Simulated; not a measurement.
# Y2Ge2K2S8, a composed functional: a self-consistent calculation at fixed positions

Program: an electronic-structure code (development build), plane waves with its own PAW datasets. The cell is a known structure type with other elements put in, at an estimated volume, with no exact symmetry. It was generated, and needn't be a real material.

## Input

Lengths are in Å, energies in eV and positions fractional. Keys for the starting density, mixing and convergence are left out.

```yaml
crystal:
  lattice:
    - [6.36212312, 0.15800281, 0.05560588]
    - [0.16323828, 6.6399434, 0.06236437]
    - [-2.57305976, 0.01122445, 8.32427165]
  atoms:
    - { symbol: "Y", position: [0.229878, 0.467421, 0.551336] }
    - { symbol: "Y", position: [0.77854, 0.983938, 0.450259] }
    - { symbol: Ge, position: [0.784646, 0.521617, 0.681372] }
    - { symbol: Ge, position: [0.213297, 0.014991, 0.326123] }
    - { symbol: K, position: [0.276467, 0.504761, 0.069947] }
    - { symbol: K, position: [0.730307, 0.002093, 0.927598] }
    - { symbol: S, position: [0.5876, 0.516117, 0.844145] }
    - { symbol: S, position: [0.414027, 0.027667, 0.1495] }
    - { symbol: S, position: [0.033792, 0.759396, 0.715521] }
    - { symbol: S, position: [0.978893, 0.25624, 0.279895] }
    - { symbol: S, position: [0.998998, 0.235954, 0.708323] }
    - { symbol: S, position: [0.017856, 0.741599, 0.298462] }
    - { symbol: S, position: [0.557508, 0.581354, 0.42348] }
    - { symbol: S, position: [0.435352, 0.067061, 0.574319] }
kpoints:
  mp_grid: { grid: [3, 3, 2], shift: [0.5, 0.0, 0.5] }
magnetization:
  spin_polarized: false
scf:
  occupations: { method: gaussian, width: 0.1264 }
  lower_state_search: "off"
hamiltonian:
  pseudopotentials: { kind: paw }
  xc: { exchange: rpw86, correlation: vwn5 }
basis:
  ecutwfc: 420
```

## Result

- Free energy: -27224.6836 eV per cell, -1944.6203 eV per atom (its zero depends on the PAW datasets)
- Energy extrapolated to zero smearing: -27224.6836 eV per cell
- Valence electrons: 116
- k-points at the start of the run: 9
- Spin: not polarised

Electrons near each atom are the smooth valence density's integral over a sphere (radii in Å: Y 1.40, Ge 1.40, K 1.40, S 1.32). The spheres may overlap, only waves up to 11 Å⁻¹ are summed, and the values aren't ionic charges.

| Atom | Electrons |
|---|---|
| Y 1 | 8.77 |
| Y 2 | 8.76 |
| Ge 3 | 13.38 |
| Ge 4 | 13.52 |
| K 5 | 7.82 |
| K 6 | 7.81 |
| S 7 | 5.44 |
| S 8 | 5.36 |
| S 9 | 5.45 |
| S 10 | 5.56 |
| S 11 | 5.45 |
| S 12 | 5.48 |
| S 13 | 5.41 |
| S 14 | 5.47 |

Long-wave Fourier components of the smooth valence density, as the integral over the cell of the density times exp(-iG·r), in electrons:

| h k l | d, Å | Re | Im |
|---|---|---|---|
| 0 0 1 | 8.345 | -23.8 | 0.55 |
| 0 1 0 | 6.633 | 0.66 | -0.23 |
| 1 0 0 | 6.088 | 7.87 | -1.08 |
| 1 0 -1 | 5.771 | 15.8 | 0.94 |
| 0 1 1 | 5.239 | -1.70 | -23.1 |
| 0 1 -1 | 5.148 | 0.09 | 22.7 |
| 1 1 0 | 4.608 | -3.65 | -2.05 |
| 1 1 -1 | 4.437 | 4.56 | 11.0 |
| 1 -1 0 | 4.372 | 5.50 | -1.85 |
| 1 0 1 | 4.358 | -29.3 | 0.77 |
| 1 -1 -1 | 4.276 | -5.72 | 9.29 |
| 0 0 2 | 4.173 | -6.65 | 0.65 |
| 1 0 -2 | 4.023 | -10.8 | -1.36 |
| 1 1 1 | 3.724 | 2.34 | 4.76 |

This state isn't known to be the ground state.
